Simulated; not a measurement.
# LiBi, r2SCANh: a self-consistent calculation at fixed positions

Program: an electronic-structure code (development build), plane waves with its own PAW datasets. The cell is a known structure type with other elements put in, then strained and with its atoms displaced. It was generated, and needn't be a real material.

## Input

Lengths are in Å, energies in eV and positions fractional. Keys for the starting density, mixing and convergence are left out.

```yaml
crystal:
  lattice:
    - [-0.069135, 2.813417, 2.872424]
    - [2.817716, -0.049458, 2.852747]
    - [2.788878, 2.764902, -0.02062]
  atoms:
    - { symbol: Li, position: [0.986629, 0.015706, 0.974358] }
    - { symbol: Bi, position: [0.561269, 0.359492, 0.461811] }
kpoints:
  mp_grid: { grid: [3, 3, 3], shift: [0, 0, 0] }
magnetization:
  spin_polarized: false
scf:
  occupations: { method: fermi_dirac }
hamiltonian:
  pseudopotentials: { kind: paw }
  xc: r2scanh
basis:
  ecutwfc: 500
```

## Result

The hybrid ran on the mesh above. Its free energy and density were then corrected to a 5×5×6 mesh, by adding the change that an r2SCAN run showed between the two meshes.

- Free energy: -12614.7737 eV per cell, -6307.3869 eV per atom (its zero depends on the PAW datasets)
- Valence electrons: 18
- k-points at the start of the run: 14
- Spin: not polarised

Electrons near each atom are the smooth valence density's integral over a sphere (radii in Å: Li 1.40, Bi 1.40). The spheres may overlap, only waves up to 11 Å⁻¹ are summed, and the values aren't ionic charges.

| Atom | Electrons |
|---|---|
| Li 1 | 2.98 |
| Bi 2 | 12.85 |

Long-wave Fourier components of the smooth valence density, as its integral over the cell times exp(-iG·r), in electrons:

| h k l | d, Å | Re | Im |
|---|---|---|---|
| 1 0 0 | 3.334 | -6.16 | 3.47 |
| 0 1 0 | 3.304 | -3.59 | -6.95 |
| 0 0 1 | 3.258 | -6.43 | -1.73 |
| 1 1 1 | 3.227 | -4.38 | -5.44 |
| 1 1 0 | 2.873 | 8.35 | 3.53 |
| 0 1 1 | 2.836 | 4.92 | 6.69 |
| 1 0 1 | 2.813 | 8.90 | -0.61 |
| 1 0 -1 | 2.033 | 5.10 | -2.73 |
| 1 -1 0 | 2.033 | 2.79 | -4.02 |
| 0 1 -1 | 2.010 | 4.99 | 2.28 |
| 2 1 1 | 2.009 | 5.55 | 1.85 |
| 1 2 1 | 2.004 | 1.25 | 4.45 |
| 1 1 2 | 1.963 | 3.73 | 3.93 |
| 2 1 0 | 1.739 | -1.86 | -0.23 |

This state isn't known to be the ground state.
